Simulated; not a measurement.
# Cr8Nb4, a composed functional: a self-consistent calculation at fixed positions

Program: an electronic-structure code (development build), plane waves with its own PAW datasets. The cell is a known structure type with other elements put in, at an estimated volume. It was generated, and needn't be a real material.

## Input

Lengths are in Å, energies in eV and positions fractional. Keys for the starting density, mixing and convergence are left out.

```yaml
crystal:
  lattice:
    - [4.85115, 0.0, 0.0]
    - [-2.425575, 4.201224, 0.0]
    - [0.0, 0.0, 7.941111]
  atoms:
    - { symbol: Cr, position: [0.833, 0.666, 0.25] }
    - { symbol: Cr, position: [0.167, 0.833, 0.75] }
    - { symbol: Cr, position: [0.334, 0.167, 0.25] }
    - { symbol: Cr, position: [0.167, 0.334, 0.75] }
    - { symbol: Cr, position: [0.833, 0.167, 0.25] }
    - { symbol: Cr, position: [0.666, 0.833, 0.75] }
    - { symbol: Nb, position: [0.3333, 0.6667, 0.063] }
    - { symbol: Nb, position: [0.6666, 0.3333, 0.563] }
    - { symbol: Nb, position: [0.3333, 0.6667, 0.437] }
    - { symbol: Nb, position: [0.6667, 0.3334, 0.937] }
    - { symbol: Cr, position: [0.0, 0.0, 0.0] }
    - { symbol: Cr, position: [0.0, 0.0, 0.5] }
kpoints:
  mp_grid: { grid: [4, 4, 3], shift: [0.0, 0.0, 0.0] }
magnetization:
  spin_polarized: false
scf:
  occupations: { method: gaussian, width: 0.0148 }
  lower_state_search: "off"
hamiltonian:
  pseudopotentials: { kind: paw }
  xc: { exchange: r2scan, correlation: pbe }
basis:
  ecutwfc: 500
```

## Result

- Free energy: -45308.0444 eV per cell, -3775.6704 eV per atom (its zero depends on the PAW datasets)
- Energy extrapolated to zero smearing: -45308.0434 eV per cell
- Valence electrons: 164
- k-points at the start of the run: 17
- Spin: not polarised

Electrons near each atom are the smooth valence density's integral over a sphere (radii in Å: Cr 1.40, Nb 1.40). The spheres may overlap, only waves up to 11 Å⁻¹ are summed, and the values aren't ionic charges.

| Atom | Electrons |
|---|---|
| Cr 1 | 14.06 |
| Cr 2 | 14.06 |
| Cr 3 | 14.06 |
| Cr 4 | 14.06 |
| Cr 5 | 14.06 |
| Cr 6 | 14.06 |
| Nb 7 | 11.40 |
| Nb 8 | 11.40 |
| Nb 9 | 11.40 |
| Nb 10 | 11.40 |
| Cr 11 | 14.06 |
| Cr 12 | 14.06 |

Long-wave Fourier components of the smooth valence density, as its integral over the cell times exp(-iG·r), in electrons:

| h k l | d, Å | Re | Im |
|---|---|---|---|
| 0 1 0 | 4.201 | 15.4 | 0.00 |
| 1 0 0 | 4.201 | 15.4 | 0.00 |
| 1 -1 0 | 4.201 | 15.4 | -0.01 |
| 0 0 2 | 3.971 | -19.3 | 0.00 |
| 0 1 1 | 3.713 | -7.44 | 0.00 |
| 0 1 -1 | 3.713 | 7.43 | 0.00 |
| 1 0 1 | 3.713 | 7.44 | 0.00 |
| 1 0 -1 | 3.713 | -7.43 | 0.00 |
| 1 -1 1 | 3.713 | -7.44 | 0.00 |
| 1 -1 -1 | 3.713 | 7.44 | 0.00 |
| 0 1 2 | 2.886 | 0.22 | 0.00 |
| 0 1 -2 | 2.886 | 0.22 | 0.00 |
| 1 0 2 | 2.886 | 0.22 | 0.00 |
| 1 0 -2 | 2.886 | 0.22 | 0.00 |

This state isn't known to be the ground state.
